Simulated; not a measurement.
# Si2V6, r2SCAN: a self-consistent calculation at fixed positions

Program: an electronic-structure code (development build), plane waves with its own PAW datasets. The cell matches entry 1011299 of the Crystallography Open Database, at 1.012 times its volume per atom.

## Input

Lengths are in Å, energies in eV and positions fractional. Keys for the starting density, mixing and convergence are left out.

```yaml
crystal:
  lattice:
    - [4.730899, 0.0, 0.0]
    - [0.0, 4.730899, 0.0]
    - [0.0, 0.0, 4.730899]
  atoms:
    - { symbol: Si, position: [0.0, 0.0, 0.0] }
    - { symbol: Si, position: [0.5, 0.5, 0.5] }
    - { symbol: V, position: [0.25, 0.0, 0.5] }
    - { symbol: V, position: [0.5, 0.75, 0.0] }
    - { symbol: V, position: [0.75, 0.0, 0.5] }
    - { symbol: V, position: [0.5, 0.25, 0.0] }
    - { symbol: V, position: [0.0, 0.5, 0.75] }
    - { symbol: V, position: [0.0, 0.5, 0.25] }
kpoints:
  mp_grid: { grid: [4, 4, 4], shift: [0.0, 0.0, 0.0] }
magnetization:
  spin_polarized: false
scf:
  occupations: { method: methfessel_paxton, width: 0.1259 }
  lower_state_search: "off"
hamiltonian:
  pseudopotentials: { kind: paw }
  xc: r2scan
basis:
  ecutwfc: 500
```

## Result

- Free energy: -18784.5218 eV per cell, -2348.0652 eV per atom (its zero depends on the PAW datasets)
- Energy extrapolated to zero smearing: -18784.5187 eV per cell
- Valence electrons: 86
- k-points at the start of the run: 10
- Spin: not polarised

Electrons near each atom are the smooth valence density's integral over a sphere (radii in Å: Si 1.40, V 1.40). The spheres may overlap, only waves up to 11 Å⁻¹ are summed, and the values aren't ionic charges.

| Atom | Electrons |
|---|---|
| Si 1 | 3.77 |
| Si 2 | 3.77 |
| V 3 | 12.54 |
| V 4 | 12.54 |
| V 5 | 12.54 |
| V 6 | 12.54 |
| V 7 | 12.54 |
| V 8 | 12.54 |

Long-wave Fourier components of the smooth valence density, as its integral over the cell times exp(-iG·r), in electrons:

| h k l | d, Å | Re | Im |
|---|---|---|---|
| 0 1 1 | 3.345 | -15.2 | 0.00 |
| 0 1 -1 | 3.345 | -15.2 | 0.00 |
| 1 0 1 | 3.345 | -15.2 | 0.00 |
| 1 0 -1 | 3.345 | -15.2 | 0.00 |
| 1 1 0 | 3.345 | -15.2 | 0.00 |
| 1 -1 0 | 3.345 | -15.2 | 0.00 |
| 0 0 2 | 2.365 | 14.4 | 0.00 |
| 0 2 0 | 2.365 | 14.4 | 0.00 |
| 2 0 0 | 2.365 | 14.4 | 0.00 |
| 0 1 2 | 2.116 | 24.0 | 0.00 |
| 0 1 -2 | 2.116 | 24.0 | 0.00 |
| 0 2 1 | 2.116 | -24.0 | 0.00 |
| 0 2 -1 | 2.116 | -24.0 | 0.00 |
| 1 0 2 | 2.116 | -24.0 | 0.00 |

This state isn't known to be the ground state.
